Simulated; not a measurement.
# Sn2S2Co2, r2SCAN: a self-consistent calculation at fixed positions

Program: an electronic-structure code (development build), plane waves with its own PAW datasets. The cell is a known structure type with other elements put in, then strained and with its atoms displaced. It was generated, and needn't be a real material.

## Input

Lengths are in Å, energies in eV and positions fractional. Keys for the starting density, mixing and convergence are left out.

```yaml
crystal:
  lattice:
    - [2.367859, 3.859338, -0.004607]
    - [-2.227223, 3.778141, -0.073231]
    - [0.086745, -0.056807, 5.539523]
  atoms:
    - { symbol: Sn, position: [0.310999, 0.322435, 0.254903] }
    - { symbol: Sn, position: [0.659506, 0.665898, 0.742694] }
    - { symbol: S, position: [0.321771, 0.340242, 0.730747] }
    - { symbol: S, position: [0.687302, 0.649556, 0.263072] }
    - { symbol: Co, position: [0.028404, 0.987659, 0.002839] }
    - { symbol: Co, position: [0.018867, 0.005081, 0.485655] }
kpoints:
  mp_grid: { grid: [5, 5, 3], shift: [0.5, 0.5, 0.5] }
magnetization:
  spin_polarized: false
scf:
  occupations: { method: fermi_dirac }
  lower_state_search: "off"
hamiltonian:
  pseudopotentials: { kind: paw }
  xc: r2scan
basis:
  ecutwfc: 500
```

## Result

- Free energy: -24146.3973 eV per cell, -4024.3995 eV per atom (its zero depends on the PAW datasets)
- Energy extrapolated to zero smearing: -24146.2661 eV per cell
- Valence electrons: 74
- k-points at the start of the run: 38
- Spin: not polarised

Electrons near each atom are the smooth valence density's integral over a sphere (radii in Å: Sn 1.40, S 1.32, Co 1.39). The spheres may overlap, only waves up to 11 Å⁻¹ are summed, and the values aren't ionic charges.

| Atom | Electrons |
|---|---|
| Sn 1 | 12.40 |
| Sn 2 | 12.31 |
| S 3 | 5.43 |
| S 4 | 5.42 |
| Co 5 | 16.34 |
| Co 6 | 16.42 |

Long-wave Fourier components of the smooth valence density, as its integral over the cell times exp(-iG·r), in electrons:

| h k l | d, Å | Re | Im |
|---|---|---|---|
| 0 0 1 | 5.537 | -1.76 | -1.70 |
| 1 0 0 | 3.999 | 16.0 | -5.01 |
| 0 1 0 | 3.872 | 14.8 | 0.16 |
| 1 1 0 | 3.816 | 13.2 | -4.97 |
| 1 0 1 | 3.267 | -9.77 | -3.79 |
| 0 1 -1 | 3.230 | 11.1 | 3.27 |
| 1 0 -1 | 3.218 | 10.6 | 2.20 |
| 1 1 -1 | 3.174 | -8.07 | 0.29 |
| 0 1 1 | 3.119 | -9.59 | -0.38 |
| 1 1 1 | 3.111 | 9.51 | 1.07 |
| 0 0 2 | 2.768 | 4.46 | 1.34 |
| 1 -1 0 | 2.296 | 36.2 | -3.15 |
| 1 0 2 | 2.293 | 28.2 | -0.95 |
| 0 1 -2 | 2.293 | 28.1 | -0.97 |

This state isn't known to be the ground state.
